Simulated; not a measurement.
# InKRb2F6, PBEsol: a self-consistent calculation at fixed positions

Program: an electronic-structure code (development build), plane waves with its own PAW datasets. The cell is strained, with displaced atoms. It was generated, and needn't be a real material.

## Input

Lengths are in Å, energies in eV and positions fractional. Keys for the starting density, mixing and convergence are left out.

```yaml
crystal:
  lattice:
    - [-0.065939, 4.477191, 4.330526]
    - [4.493562, 0.005912, 4.258676]
    - [4.562985, 4.474764, -0.063511]
  atoms:
    - { symbol: In, position: [0.029067, 0.01758, 0.982401] }
    - { symbol: K, position: [0.492243, 0.478841, 0.506684] }
    - { symbol: Rb, position: [0.31461, 0.231955, 0.217944] }
    - { symbol: Rb, position: [0.757137, 0.71804, 0.767985] }
    - { symbol: F, position: [0.234829, 0.188964, 0.808779] }
    - { symbol: F, position: [0.781826, 0.739809, 0.227424] }
    - { symbol: F, position: [0.804994, 0.17835, 0.252965] }
    - { symbol: F, position: [0.252662, 0.808508, 0.734737] }
    - { symbol: F, position: [0.162431, 0.821593, 0.238946] }
    - { symbol: F, position: [0.76232, 0.229558, 0.789869] }
kpoints:
  mp_grid: { grid: [4, 4, 4], shift: [0.0, 0.0, 0.5] }
magnetization:
  spin_polarized: false
scf:
  occupations: { method: cold, width: 0.1504 }
  lower_state_search: "off"
hamiltonian:
  pseudopotentials: { kind: paw }
  xc: pbesol
basis:
  ecutwfc: 420
```

## Result

- Free energy: -18284.4505 eV per cell, -1828.4451 eV per atom (its zero depends on the PAW datasets)
- Energy extrapolated to zero smearing: -18284.4505 eV per cell
- Valence electrons: 82
- k-points at the start of the run: 32
- Spin: not polarised

Electrons near each atom are the smooth valence density's integral over a sphere (radii in Å: In 1.40, K 1.40, Rb 1.40, F 0.96). The spheres may overlap, only waves up to 11 Å⁻¹ are summed, and the values aren't ionic charges.

| Atom | Electrons |
|---|---|
| In 1 | 13.33 |
| K 2 | 7.96 |
| Rb 3 | 7.45 |
| Rb 4 | 7.44 |
| F 5 | 6.98 |
| F 6 | 6.67 |
| F 7 | 6.73 |
| F 8 | 6.70 |
| F 9 | 6.83 |
| F 10 | 6.71 |

Long-wave Fourier components of the smooth valence density, as its integral over the cell times exp(-iG·r), in electrons:

| h k l | d, Å | Re | Im |
|---|---|---|---|
| 1 0 0 | 5.193 | 8.72 | -1.08 |
| 0 0 1 | 5.189 | 9.80 | 0.82 |
| 1 1 1 | 5.091 | 9.42 | -2.95 |
| 0 1 0 | 5.082 | 13.5 | -1.98 |
| 0 1 1 | 4.560 | 17.5 | -4.56 |
| 1 0 1 | 4.473 | 18.1 | -4.00 |
| 1 1 0 | 4.325 | 17.0 | -3.57 |
| 1 1 2 | 3.194 | 11.3 | 1.40 |
| 1 -1 0 | 3.192 | 14.4 | -9.00 |
| 1 0 -1 | 3.187 | 10.1 | 1.46 |
| 2 1 1 | 3.112 | 10.7 | -9.21 |
| 0 1 -1 | 3.106 | 11.4 | -2.51 |
| 1 2 1 | 3.091 | 12.1 | -4.11 |
| 0 1 2 | 2.755 | 1.27 | -0.41 |

This state isn't known to be the ground state.
